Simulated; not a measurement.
# Sr2Co2O4, PBE with spin-orbit coupling: a self-consistent calculation at fixed positions

Program: an electronic-structure code (development build), plane waves with its own PAW datasets. The cell is a known structure type with other elements put in, then strained and with its atoms displaced. It was generated, and needn't be a real material.

## Input

Lengths are in Å, energies in eV and positions fractional. Keys for the starting density, mixing and convergence are left out.

```yaml
crystal:
  lattice:
    - [3.594904, -0.039386, -0.039981]
    - [1.887433, -8.027611, -0.039315]
    - [0.04371, -0.009247, -3.799987]
  atoms:
    - { symbol: Sr, position: [0.319493, 0.353768, 0.758502] }
    - { symbol: Sr, position: [0.624675, 0.66121, 0.258729] }
    - { symbol: Co, position: [0.048026, 0.876349, 0.759523], spin: 3, spin_axis: [0.99988, -0.01095, -0.01112] }
    - { symbol: Co, position: [0.924219, 0.134701, 0.271162], spin: 3, spin_axis: [0.99988, -0.01095, -0.01112] }
    - { symbol: O, position: [0.957145, 0.118586, 0.770448] }
    - { symbol: O, position: [0.066375, 0.877883, 0.270667] }
    - { symbol: O, position: [0.189206, 0.656287, 0.719319] }
    - { symbol: O, position: [0.83814, 0.373034, 0.287945] }
kpoints:
  mp_grid: { grid: [5, 3, 5], shift: [0.0, 0.5, 0.0] }
magnetization:
  noncollinear: true
  spin_orbit: true
scf:
  occupations: { method: fermi_dirac }
hamiltonian:
  pseudopotentials: { kind: paw_fr }
  xc: pbe
basis:
  ecutwfc: 420
```

## Result

- Free energy: -19615.7138 eV per cell, -2451.9642 eV per atom (its zero depends on the PAW datasets)
- Energy extrapolated to zero smearing: -19615.6179 eV per cell
- Valence electrons: 78
- k-points at the start of the run: 75
- Spin: spinor wavefunctions
- Total spin moment of the cell: about (0.0, 2.8, 0.2) μB

Electrons near each atom are the smooth valence density's integral over a sphere (radii in Å: Sr 1.40, Co 1.39, O 0.95). The spheres may overlap, only waves up to 11 Å⁻¹ are summed, and the values aren't ionic charges. The spin moments are the program's own, under a smooth weight round each atom that overlaps its neighbours', so an atom can show some of a neighbour's spin and they needn't add up to the total.

| Atom | Electrons | Spin moment (x, y, z), μB |
|---|---|---|
| Sr 1 | 8.19 | 0.00, 0.00, 0.00 |
| Sr 2 | 8.29 | 0.00, 0.00, 0.00 |
| Co 3 | 17.56 | 0.00, 1.28, 0.12 |
| Co 4 | 17.12 | -0.01, 1.17, 0.10 |
| O 5 | 5.70 | 0.00, 0.26, 0.02 |
| O 6 | 5.70 | 0.00, 0.23, 0.02 |
| O 7 | 5.74 | 0.00, 0.16, 0.02 |
| O 8 | 5.69 | 0.00, 0.07, 0.01 |

Long-wave Fourier components of the smooth valence density, as its integral over the cell times exp(-iG·r), in electrons:

| h k l | d, Å | Re | Im |
|---|---|---|---|
| 0 1 0 | 8.006 | 13.5 | 0.47 |
| 0 2 0 | 4.003 | -7.42 | 0.91 |
| 0 0 1 | 3.799 | -3.23 | 0.06 |
| 1 1 0 | 3.523 | 33.4 | -0.53 |
| 1 0 0 | 3.490 | 31.8 | 0.00 |
| 0 1 1 | 3.438 | -10.4 | 1.64 |
| 0 1 -1 | 3.426 | 11.9 | -0.44 |
| 1 2 0 | 3.012 | 12.3 | 3.04 |
| 1 -1 0 | 2.951 | 12.9 | 2.70 |
| 0 2 1 | 2.762 | -14.6 | 2.46 |
| 0 2 -1 | 2.750 | 15.7 | 0.30 |
| 0 3 0 | 2.669 | -8.28 | -1.44 |
| 1 1 1 | 2.614 | -22.3 | 0.88 |
| 1 0 1 | 2.597 | 17.9 | 0.52 |

This state isn't known to be the ground state.
